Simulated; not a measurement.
# Si4Ir4Ho4, PBE: a self-consistent calculation at fixed positions

Program: an electronic-structure code (development build), plane waves with its own PAW datasets. The cell is disordered. It was generated, and needn't be a real material.

## Input

Lengths are in Å, energies in eV and positions fractional. Keys for the starting density, mixing and convergence are left out.

```yaml
crystal:
  lattice:
    - [6.065617, -1.308984, 0.685583]
    - [0.889762, 6.015486, -0.143361]
    - [0.066728, 0.095855, 6.048841]
  atoms:
    - { symbol: Si, position: [0.160056, 0.290966, 0.865926] }
    - { symbol: Si, position: [0.756094, 0.898328, 0.670684] }
    - { symbol: Si, position: [0.077011, 0.058674, 0.120938] }
    - { symbol: Si, position: [0.651992, 0.133532, 0.924715] }
    - { symbol: Ir, position: [0.562016, 0.65078, 0.98498] }
    - { symbol: Ir, position: [0.322732, 0.953013, 0.776789] }
    - { symbol: Ir, position: [0.192981, 0.715935, 0.128094] }
    - { symbol: Ir, position: [0.129516, 0.142298, 0.489401] }
    - { symbol: Ho, position: [0.848053, 0.403257, 0.186767] }
    - { symbol: Ho, position: [0.857372, 0.467154, 0.677325] }
    - { symbol: Ho, position: [0.535865, 0.97743, 0.329177] }
    - { symbol: Ho, position: [0.387663, 0.534839, 0.562569] }
kpoints:
  mp_grid: { grid: [3, 3, 3], shift: [0.5, 0.0, 0.0] }
magnetization:
  spin_polarized: false
scf:
  occupations: { method: fermi_dirac }
  lower_state_search: "off"
hamiltonian:
  pseudopotentials: { kind: paw }
  xc: pbe
basis:
  ecutwfc: 420
```

## Result

- Free energy: -95551.3367 eV per cell, -7962.6114 eV per atom (its zero depends on the PAW datasets)
- Energy extrapolated to zero smearing: -95550.1336 eV per cell
- Valence electrons: 168
- k-points at the start of the run: 14
- Spin: not polarised

Electrons near each atom are the smooth valence density's integral over a sphere (radii in Å: Si 1.40, Ir 1.40, Ho 1.40). The spheres may overlap, only waves up to 11 Å⁻¹ are summed, and the values aren't ionic charges.

| Atom | Electrons |
|---|---|
| Si 1 | 4.04 |
| Si 2 | 3.59 |
| Si 3 | 4.18 |
| Si 4 | 3.71 |
| Ir 5 | 16.10 |
| Ir 6 | 16.24 |
| Ir 7 | 16.17 |
| Ir 8 | 16.16 |
| Ho 9 | 19.37 |
| Ho 10 | 19.34 |
| Ho 11 | 19.24 |
| Ho 12 | 19.16 |

Long-wave Fourier components of the smooth valence density, as its integral over the cell times exp(-iG·r), in electrons:

| h k l | d, Å | Re | Im |
|---|---|---|---|
| 1 0 0 | 6.186 | -12.0 | -9.17 |
| 0 1 0 | 6.069 | -15.0 | 7.12 |
| 0 0 1 | 6.008 | -8.75 | -1.21 |
| 1 0 1 | 4.587 | 8.62 | 8.59 |
| 1 -1 0 | 4.486 | -29.1 | 3.12 |
| 0 1 1 | 4.273 | -5.65 | 9.99 |
| 0 1 -1 | 4.266 | -4.42 | 28.5 |
| 1 1 0 | 4.193 | -0.92 | -51.3 |
| 1 0 -1 | 4.078 | -6.70 | 11.9 |
| 1 -1 1 | 3.748 | -4.98 | 10.5 |
| 1 1 1 | 3.576 | 19.4 | -3.53 |
| 1 -1 -1 | 3.459 | -21.1 | -27.3 |
| 1 1 -1 | 3.315 | -1.31 | -6.26 |
| 2 0 0 | 3.093 | -1.74 | 15.1 |

This state isn't known to be the ground state.
